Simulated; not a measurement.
# GaHGeBa, a composed functional: a self-consistent calculation at fixed positions

Program: an electronic-structure code (development build), plane waves with its own PAW datasets. The cell is a known structure type with other elements put in, then strained and with its atoms displaced. It was generated, and needn't be a real material.

## Input

Lengths are in Å, energies in eV and positions fractional. Keys for the starting density, mixing and convergence are left out.

```yaml
crystal:
  lattice:
    - [4.408012, 0.011685, -0.023171]
    - [-2.193886, 3.849203, -0.008112]
    - [-0.027381, -0.026877, 5.218988]
  atoms:
    - { symbol: Ga, position: [0.656123, 0.304112, 0.581607] }
    - { symbol: H, position: [0.650046, 0.34369, 0.891968] }
    - { symbol: Ge, position: [0.400398, 0.652449, 0.477016] }
    - { symbol: Ba, position: [0.953671, 0.936471, 0.957479] }
kpoints:
  mp_grid: { grid: [5, 5, 4], shift: [0.0, 0.0, 0.5] }
magnetization:
  spin_polarized: false
scf:
  occupations: { method: fermi_dirac }
  lower_state_search: "off"
hamiltonian:
  pseudopotentials: { kind: paw }
  xc: { exchange: r2scan, correlation: pbe }
basis:
  ecutwfc: 500
```

## Result

- Free energy: -14073.6495 eV per cell, -3518.4124 eV per atom (its zero depends on the PAW datasets)
- Energy extrapolated to zero smearing: -14073.6453 eV per cell
- Valence electrons: 38
- k-points at the start of the run: 50
- Spin: not polarised

Electrons near each atom are the smooth valence density's integral over a sphere (radii in Å: Ga 1.40, H 0.66, Ge 1.40, Ba 1.40). The spheres may overlap, only waves up to 11 Å⁻¹ are summed, and the values aren't ionic charges.

| Atom | Electrons |
|---|---|
| Ga 1 | 12.21 |
| H 2 | 0.73 |
| Ge 3 | 12.98 |
| Ba 4 | 7.41 |

Long-wave Fourier components of the smooth valence density, as its integral over the cell times exp(-iG·r), in electrons:

| h k l | d, Å | Re | Im |
|---|---|---|---|
| 0 0 1 | 5.219 | -14.8 | 6.09 |
| 0 1 0 | 3.855 | -5.75 | 0.68 |
| 1 0 0 | 3.835 | -10.4 | 4.08 |
| 1 -1 0 | 3.818 | -1.71 | 1.62 |
| 0 1 -1 | 3.116 | 5.75 | 0.50 |
| 1 0 -1 | 3.111 | 20.8 | 1.22 |
| 1 -1 -1 | 3.087 | 2.56 | -2.36 |
| 0 1 1 | 3.086 | 16.6 | 0.35 |
| 1 -1 1 | 3.075 | 13.8 | -6.16 |
| 1 0 1 | 3.070 | 9.97 | -0.25 |
| 0 0 2 | 2.609 | 15.0 | -2.74 |
| 1 1 0 | 2.225 | 16.5 | 0.26 |
| 1 -2 0 | 2.215 | 15.4 | -7.23 |
| 2 -1 0 | 2.204 | 14.1 | -6.26 |

This state isn't known to be the ground state.
